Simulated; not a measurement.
# SnB2O6Cd, PBE: a self-consistent calculation at fixed positions

Program: an electronic-structure code (development build), plane waves with its own PAW datasets. The cell is a known structure type with other elements put in, at an estimated volume, with no exact symmetry. It was generated, and needn't be a real material.

## Input

Lengths are in Å, energies in eV and positions fractional. Keys for the starting density, mixing and convergence are left out.

```yaml
crystal:
  lattice:
    - [2.3881502, 4.15099174, -0.02612947]
    - [-2.34437667, 4.12571902, -0.02878186]
    - [-2.35616337, 1.33329253, 4.94332076]
  atoms:
    - { symbol: Sn, position: [0.499018, 0.997285, 0.498939], spin: 0.1 }
    - { symbol: B, position: [0.267499, 0.458267, 0.814279], spin: 0.1 }
    - { symbol: B, position: [0.727873, 0.540447, 0.190524], spin: 0.1 }
    - { symbol: O, position: [0.527001, 0.236105, 0.737614], spin: 0.1 }
    - { symbol: O, position: [0.230412, 0.781143, 0.736781], spin: 0.1 }
    - { symbol: O, position: [0.974853, 0.495982, 0.735079], spin: 0.1 }
    - { symbol: O, position: [0.478825, 0.76, 0.266123], spin: 0.1 }
    - { symbol: O, position: [0.759445, 0.212448, 0.264186], spin: 0.1 }
    - { symbol: O, position: [0.025258, 0.497144, 0.263732], spin: 0.1 }
    - { symbol: Cd, position: [0.00438, 0.00276, 0.002806], spin: 0.1 }
kpoints:
  mp_grid: { grid: [5, 5, 4], shift: [0.0, 0.5, 0.0] }
magnetization:
  spin_polarized: true
scf:
  occupations: { method: fermi_dirac, width: 0.0478 }
hamiltonian:
  pseudopotentials: { kind: paw }
  xc: pbe
basis:
  ecutwfc: 420
total_charge: -1.0
```

## Result

- Free energy: -17983.1902 eV per cell, -1798.3190 eV per atom (its zero depends on the PAW datasets)
- Energy extrapolated to zero smearing: -17983.1822 eV per cell
- Valence electrons: 77
- k-points at the start of the run: 51
- Spin: collinear, with every site's spin moment under 0.01 μB

Electrons near each atom are the smooth valence density's integral over a sphere (radii in Å: Sn 1.40, B 1.15, O 0.95, Cd 1.40). The spheres may overlap, only waves up to 11 Å⁻¹ are summed, and the values aren't ionic charges.

| Atom | Electrons |
|---|---|
| Sn 1 | 12.60 |
| B 2 | 5.73 |
| B 3 | 5.70 |
| O 4 | 5.95 |
| O 5 | 5.99 |
| O 6 | 5.96 |
| O 7 | 6.00 |
| O 8 | 5.96 |
| O 9 | 5.95 |
| Cd 10 | 19.22 |

Long-wave Fourier components of the smooth valence density, as its integral over the cell times exp(-iG·r), in electrons:

| h k l | d, Å | Re | Im |
|---|---|---|---|
| 0 0 1 | 4.954 | 4.63 | -0.36 |
| 1 1 0 | 4.000 | 6.24 | -0.62 |
| 1 0 0 | 3.971 | 6.37 | -0.28 |
| 0 1 1 | 3.935 | 6.31 | -0.91 |
| 1 0 -1 | 3.616 | 14.4 | -0.59 |
| 1 1 1 | 3.595 | 14.1 | -0.41 |
| 0 1 0 | 3.594 | 14.1 | -0.28 |
| 1 1 -1 | 2.783 | 28.3 | -0.22 |
| 1 0 1 | 2.753 | 27.8 | -0.22 |
| 0 1 2 | 2.739 | 27.8 | -0.24 |
| 0 0 2 | 2.477 | -5.98 | -0.12 |
| 1 0 -2 | 2.418 | 4.07 | 0.22 |
| 0 1 -1 | 2.413 | 4.19 | -0.08 |
| 1 1 2 | 2.399 | 4.18 | -1.30 |

This state isn't known to be the ground state.
